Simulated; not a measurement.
# IBi2PrO4, PBE with on-site exact exchange: a self-consistent calculation at fixed positions

Program: an electronic-structure code (development build), plane waves with its own PAW datasets. The cell is a known structure type with other elements put in, at an estimated volume. It was generated, and needn't be a real material.

## Input

Lengths are in Å, energies in eV and positions fractional. Keys for the starting density, mixing and convergence are left out.

```yaml
crystal:
  lattice:
    - [3.9996425, 0.0, 0.0]
    - [0.0, 3.9996425, 0.0]
    - [0.0, 0.0, 9.80951429]
  atoms:
    - { symbol: I, position: [0.0, 0.0, 0.5] }
    - { symbol: Bi, position: [0.5, 0.5, 0.7416] }
    - { symbol: Bi, position: [0.5, 0.5, 0.2584] }
    - { symbol: Pr, position: [0.0, 0.0, 0.0] }
    - { symbol: O, position: [0.5, 0.0, 0.858] }
    - { symbol: O, position: [0.0, 0.5, 0.858] }
    - { symbol: O, position: [0.5, 0.0, 0.142] }
    - { symbol: O, position: [0.0, 0.5, 0.142] }
kpoints:
  mp_grid: { grid: [5, 5, 2], shift: [0.0, 0.0, 0.0] }
magnetization:
  spin_polarized: true
scf:
  occupations: { method: fermi_dirac }
hamiltonian:
  pseudopotentials: { kind: paw }
  xc: pbe
  hubbard:
    projectors: all-electron-ortho-atomic
    sites: [{ species: Pr, l: f, exx: { coeff: 0.12 } }]
basis:
  ecutwfc: 420
```

## Result

- Free energy: -41513.5769 eV per cell, -5189.1971 eV per atom (its zero depends on the PAW datasets)
- Energy extrapolated to zero smearing: -41513.5618 eV per cell
- Valence electrons: 84
- k-points at the start of the run: 26 (the crystal's symmetry wasn't imposed)
- Spin: collinear
- Total spin moment of the cell: about 1.9 μB

Electrons near each atom are the smooth valence density's integral over a sphere (radii in Å: I 1.40, Bi 1.40, Pr 1.40, O 0.95). The spheres may overlap, only waves up to 11 Å⁻¹ are summed, and the values aren't ionic charges. The spin moments are the program's own, from other spheres that don't overlap.

| Atom | Electrons | Spin moment, μB |
|---|---|---|
| I 1 | 15.11 | 0.00 |
| Bi 2 | 12.63 | 0.00 |
| Bi 3 | 12.63 | 0.00 |
| Pr 4 | 10.43 | 1.82 |
| O 5 | 5.66 | 0.00 |
| O 6 | 5.66 | 0.00 |
| O 7 | 5.66 | 0.00 |
| O 8 | 5.66 | 0.00 |

Eigenvalues of the Hubbard occupation matrices (spin up; spin down):

- Pr 4 4f: 0.01 0.01 0.02 0.02 0.04 0.92 0.99; 0.01 0.01 0.01 0.02 0.02 0.02 0.04

Long-wave Fourier components of the smooth valence density, as its integral over the cell times exp(-iG·r), in electrons:

| h k l | d, Å | Re | Im |
|---|---|---|---|
| 0 0 1 | 9.809 | 9.00 | 0.00 |
| 0 0 2 | 4.905 | -4.21 | 0.00 |
| 0 1 0 | 4.000 | 0.36 | 0.00 |
| 1 0 0 | 4.000 | 0.36 | 0.00 |
| 0 1 1 | 3.704 | -3.52 | 0.00 |
| 0 1 -1 | 3.704 | -3.51 | 0.00 |
| 1 0 1 | 3.704 | -3.51 | 0.00 |
| 1 0 -1 | 3.704 | -3.52 | 0.00 |
| 0 0 3 | 3.270 | -18.9 | 0.00 |
| 0 1 2 | 3.100 | 32.4 | 0.00 |
| 0 1 -2 | 3.100 | 32.4 | 0.00 |
| 1 0 2 | 3.100 | 32.4 | 0.00 |
| 1 0 -2 | 3.100 | 32.4 | 0.00 |
| 1 1 0 | 2.828 | 12.0 | 0.00 |

This state isn't known to be the ground state. An open f shell has many self-consistent states, and a run often ends in a higher one.
